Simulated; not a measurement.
# Fe6Ge2, r2SCAN: a self-consistent calculation at fixed positions

Program: an electronic-structure code (development build), plane waves with its own PAW datasets. The cell is a known structure type with other elements put in, then strained and with its atoms displaced. It was generated, and needn't be a real material.

## Input

Lengths are in Å, energies in eV and positions fractional. Keys for the starting density, mixing and convergence are left out.

```yaml
crystal:
  lattice:
    - [2.568488, 4.464946, 0.012285]
    - [-2.605303, 4.486201, 0.034467]
    - [-0.017723, 0.021566, 4.137201]
  atoms:
    - { symbol: Fe, position: [0.853699, 0.842151, 0.268123] }
    - { symbol: Fe, position: [0.150211, 0.707398, 0.745501] }
    - { symbol: Fe, position: [0.293828, 0.860899, 0.249039] }
    - { symbol: Fe, position: [0.151198, 0.153903, 0.762019] }
    - { symbol: Fe, position: [0.842868, 0.315024, 0.250296] }
    - { symbol: Fe, position: [0.70514, 0.144313, 0.755485] }
    - { symbol: Ge, position: [0.340086, 0.333461, 0.243482] }
    - { symbol: Ge, position: [0.660622, 0.672276, 0.759438] }
kpoints:
  mp_grid: { grid: [4, 4, 4], shift: [0.5, 0.5, 0.5] }
magnetization:
  spin_polarized: false
scf:
  occupations: { method: fermi_dirac }
  lower_state_search: "off"
hamiltonian:
  pseudopotentials: { kind: paw }
  xc: r2scan
basis:
  ecutwfc: 500
```

## Result

- Free energy: -35515.5246 eV per cell, -4439.4406 eV per atom (its zero depends on the PAW datasets)
- Energy extrapolated to zero smearing: -35515.1857 eV per cell
- Valence electrons: 124
- k-points at the start of the run: 32
- Spin: not polarised

Electrons near each atom are the smooth valence density's integral over a sphere (radii in Å: Fe 1.40, Ge 1.40). The spheres may overlap, only waves up to 11 Å⁻¹ are summed, and the values aren't ionic charges.

| Atom | Electrons |
|---|---|
| Fe 1 | 16.15 |
| Fe 2 | 16.20 |
| Fe 3 | 16.19 |
| Fe 4 | 16.18 |
| Fe 5 | 16.12 |
| Fe 6 | 16.19 |
| Ge 7 | 13.26 |
| Ge 8 | 13.29 |

Long-wave Fourier components of the smooth valence density, as its integral over the cell times exp(-iG·r), in electrons:

| h k l | d, Å | Re | Im |
|---|---|---|---|
| 0 1 0 | 4.495 | 12.2 | 0.74 |
| 1 1 0 | 4.475 | 11.4 | -0.74 |
| 1 0 0 | 4.463 | 11.9 | 0.10 |
| 0 0 1 | 4.137 | 0.76 | 0.02 |
| 0 1 1 | 3.063 | -2.07 | -0.40 |
| 1 1 1 | 3.054 | 0.90 | -1.46 |
| 1 0 -1 | 3.037 | 0.04 | -1.17 |
| 1 0 1 | 3.031 | -2.33 | -0.93 |
| 0 1 -1 | 3.025 | 1.43 | -4.05 |
| 1 1 -1 | 3.022 | -1.44 | -2.93 |
| 1 2 0 | 2.594 | -1.57 | 0.90 |
| 1 -1 0 | 2.587 | -0.72 | -2.55 |
| 2 1 0 | 2.575 | -1.15 | -0.40 |
| 0 2 0 | 2.248 | -33.8 | 2.31 |

This state isn't known to be the ground state.
